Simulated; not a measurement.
# H2BaGa2, PBE with spin-orbit coupling: a self-consistent calculation at fixed positions

Program: an electronic-structure code (development build), plane waves with its own PAW datasets. The cell is strained, with displaced atoms. It was generated, and needn't be a real material.

## Input

Lengths are in Å, energies in eV and positions fractional. Keys for the starting density, mixing and convergence are left out.

```yaml
crystal:
  lattice:
    - [2.258474, 3.991522, -0.00777]
    - [-2.330883, 4.033328, 0.006153]
    - [-0.015062, -0.00101, 4.978024]
  atoms:
    - { symbol: H, position: [0.353807, 0.330271, 0.126935] }
    - { symbol: H, position: [0.677713, 0.653523, 0.861213] }
    - { symbol: Ba, position: [0.027507, 0.997931, 0.003939] }
    - { symbol: Ga, position: [0.309528, 0.341386, 0.455015] }
    - { symbol: Ga, position: [0.684008, 0.651018, 0.543348] }
kpoints:
  mp_grid: { grid: [5, 5, 4], shift: [0.5, 0.0, 0.5] }
magnetization:
  noncollinear: true
  spin_orbit: true
scf:
  occupations: { method: fermi_dirac }
hamiltonian:
  pseudopotentials: { kind: paw_fr }
  xc: pbe
basis:
  ecutwfc: 420
```

## Result

- Free energy: -13554.3342 eV per cell, -2710.8668 eV per atom (its zero depends on the PAW datasets)
- Energy extrapolated to zero smearing: -13554.3301 eV per cell
- Valence electrons: 38
- k-points at the start of the run: 50
- Spin: spinor wavefunctions, with every site's spin moment under 0.01 μB

Electrons near each atom are the smooth valence density's integral over a sphere (radii in Å: H 0.66, Ba 1.40, Ga 1.40). The spheres may overlap, only waves up to 11 Å⁻¹ are summed, and the values aren't ionic charges.

| Atom | Electrons |
|---|---|
| H 1 | 0.68 |
| H 2 | 0.70 |
| Ba 3 | 7.36 |
| Ga 4 | 12.12 |
| Ga 5 | 12.16 |

Long-wave Fourier components of the smooth valence density, as its integral over the cell times exp(-iG·r), in electrons:

| h k l | d, Å | Re | Im |
|---|---|---|---|
| 0 0 1 | 4.978 | -14.0 | -0.23 |
| 0 1 0 | 4.015 | -7.40 | -0.26 |
| 1 1 0 | 4.012 | -6.99 | -1.31 |
| 1 0 0 | 3.953 | -3.81 | -0.96 |
| 0 1 1 | 3.133 | 8.09 | -0.01 |
| 1 1 -1 | 3.124 | 7.73 | -0.16 |
| 1 1 1 | 3.123 | 18.1 | 0.03 |
| 0 1 -1 | 3.117 | 18.3 | 0.41 |
| 1 0 -1 | 3.104 | 15.5 | -0.41 |
| 1 0 1 | 3.087 | 4.24 | -0.57 |
| 0 0 2 | 2.489 | 16.0 | 0.03 |
| 1 2 0 | 2.329 | 18.3 | 0.79 |
| 1 -1 0 | 2.294 | 17.8 | -0.54 |
| 2 1 0 | 2.293 | 17.7 | 0.24 |

This state isn't known to be the ground state.
